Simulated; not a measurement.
# Nd4, PBE: a self-consistent calculation at fixed positions

Program: an electronic-structure code (development build), plane waves with its own PAW datasets. The cell is strained, with displaced atoms. It was generated, and needn't be a real material.

## Input

Lengths are in Å, energies in eV and positions fractional. Keys for the starting density, mixing and convergence are left out.

```yaml
crystal:
  lattice:
    - [3.533848, -0.026837, 0.039564]
    - [-1.790166, 3.133825, -0.018773]
    - [0.128223, 0.003777, 11.568206]
  atoms:
    - { symbol: Nd, position: [0.210402, 0.697898, 0.247801] }
    - { symbol: Nd, position: [0.618627, 0.322595, 0.757656] }
    - { symbol: Nd, position: [0.913466, 0.884379, 0.001695] }
    - { symbol: Nd, position: [0.040142, 0.050695, 0.5358] }
kpoints:
  mp_grid: { grid: [6, 6, 2], shift: [0.5, 0.5, 0.0] }
magnetization:
  spin_polarized: false
scf:
  occupations: { method: fermi_dirac }
  lower_state_search: "off"
hamiltonian:
  pseudopotentials: { kind: paw }
  xc: pbe
basis:
  ecutwfc: 420
```

## Result

- Free energy: -29317.6085 eV per cell, -7329.4021 eV per atom (its zero depends on the PAW datasets)
- Energy extrapolated to zero smearing: -29316.6138 eV per cell
- Valence electrons: 56
- k-points at the start of the run: 36
- Spin: not polarised

Electrons near each atom are the smooth valence density's integral over a sphere (radii in Å: Nd 1.40). The spheres may overlap, only waves up to 11 Å⁻¹ are summed, and the values aren't ionic charges.

| Atom | Electrons |
|---|---|
| Nd 1 | 11.59 |
| Nd 2 | 11.68 |
| Nd 3 | 11.63 |
| Nd 4 | 11.64 |

Long-wave Fourier components of the smooth valence density, as its integral over the cell times exp(-iG·r), in electrons:

| h k l | d, Å | Re | Im |
|---|---|---|---|
| 0 0 1 | 11.566 | 1.15 | 2.80 |
| 0 0 2 | 5.783 | -1.06 | -4.36 |
| 0 0 3 | 3.855 | 0.29 | 5.16 |
| 0 1 0 | 3.120 | 6.38 | 2.70 |
| 1 -1 0 | 3.094 | 4.74 | -6.76 |
| 1 0 0 | 3.055 | 8.86 | -0.14 |
| 0 1 1 | 3.013 | 11.2 | 6.73 |
| 0 1 -1 | 3.012 | -13.9 | 5.59 |
| 1 -1 1 | 3.004 | 6.53 | 4.12 |
| 1 -1 -1 | 2.975 | -6.68 | -7.81 |
| 1 0 1 | 2.968 | -10.9 | 0.03 |
| 1 0 -1 | 2.939 | 9.29 | 9.81 |
| 0 0 4 | 2.892 | 22.2 | -5.92 |
| 1 -1 2 | 2.750 | 18.9 | 1.71 |

This state isn't known to be the ground state.
